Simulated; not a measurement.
# Ta4Te4Se4Ga, PBE: a self-consistent calculation at fixed positions

Program: an electronic-structure code (development build), plane waves with its own PAW datasets. The cell is strained, with displaced atoms. It was generated, and needn't be a real material.

## Input

Lengths are in Å, energies in eV and positions fractional. Keys for the starting density, mixing and convergence are left out.

```yaml
crystal:
  lattice:
    - [-0.028721, 5.495318, 5.614247]
    - [5.150541, 0.220271, 5.365255]
    - [5.433512, 5.529297, -0.0627]
  atoms:
    - { symbol: Ta, position: [0.613139, 0.601973, 0.566935] }
    - { symbol: Ta, position: [0.228317, 0.587372, 0.571816] }
    - { symbol: Ta, position: [0.607012, 0.599573, 0.176067] }
    - { symbol: Ta, position: [0.591396, 0.223184, 0.596074] }
    - { symbol: Te, position: [0.865383, 0.863336, 0.891971] }
    - { symbol: Te, position: [0.396096, 0.884273, 0.855013] }
    - { symbol: Te, position: [0.835492, 0.873117, 0.43495] }
    - { symbol: Te, position: [0.871222, 0.400579, 0.842703] }
    - { symbol: Se, position: [0.39275, 0.370964, 0.354806] }
    - { symbol: Se, position: [0.908849, 0.36275, 0.33302] }
    - { symbol: Se, position: [0.358628, 0.33828, 0.905316] }
    - { symbol: Se, position: [0.3871, 0.914611, 0.376538] }
    - { symbol: Ga, position: [0.990031, 0.995904, 0.050799] }
kpoints:
  mp_grid: { grid: [3, 3, 3], shift: [0.5, 0.5, 0.5] }
magnetization:
  spin_polarized: false
scf:
  occupations: { method: fermi_dirac }
  lower_state_search: "off"
hamiltonian:
  pseudopotentials: { kind: paw }
  xc: pbe
basis:
  ecutwfc: 420
```

## Result

- Free energy: -93313.1821 eV per cell, -7177.9371 eV per atom (its zero depends on the PAW datasets)
- Energy extrapolated to zero smearing: -93313.0770 eV per cell
- Valence electrons: 193
- k-points at the start of the run: 14
- Spin: not polarised

Electrons near each atom are the smooth valence density's integral over a sphere (radii in Å: Ta 1.40, Te 1.40, Se 1.40, Ga 1.40). The spheres may overlap, only waves up to 11 Å⁻¹ are summed, and the values aren't ionic charges.

| Atom | Electrons |
|---|---|
| Ta 1 | 11.32 |
| Ta 2 | 11.29 |
| Ta 3 | 11.24 |
| Ta 4 | 11.50 |
| Te 5 | 14.19 |
| Te 6 | 14.22 |
| Te 7 | 14.32 |
| Te 8 | 14.26 |
| Se 9 | 15.45 |
| Se 10 | 15.14 |
| Se 11 | 15.11 |
| Se 12 | 15.20 |
| Ga 13 | 12.25 |

Long-wave Fourier components of the smooth valence density, as its integral over the cell times exp(-iG·r), in electrons:

| h k l | d, Å | Re | Im |
|---|---|---|---|
| 0 0 1 | 6.391 | -12.9 | 1.83 |
| 1 0 0 | 6.327 | -17.2 | 11.9 |
| 1 1 1 | 6.290 | -12.7 | -12.3 |
| 0 1 0 | 5.954 | -9.81 | 3.05 |
| 1 1 0 | 5.511 | 5.37 | -0.15 |
| 1 0 1 | 5.395 | 20.9 | -2.06 |
| 0 1 1 | 5.295 | 12.9 | -0.96 |
| 1 0 -1 | 3.936 | 17.5 | -0.43 |
| 2 1 1 | 3.927 | 12.8 | 2.98 |
| 1 1 2 | 3.875 | 12.0 | 1.67 |
| 0 1 -1 | 3.787 | 15.0 | -3.02 |
| 1 2 1 | 3.711 | 15.3 | 11.2 |
| 1 -1 0 | 3.690 | 15.9 | -0.87 |
| 2 1 0 | 3.379 | 18.1 | 4.88 |

This state isn't known to be the ground state.
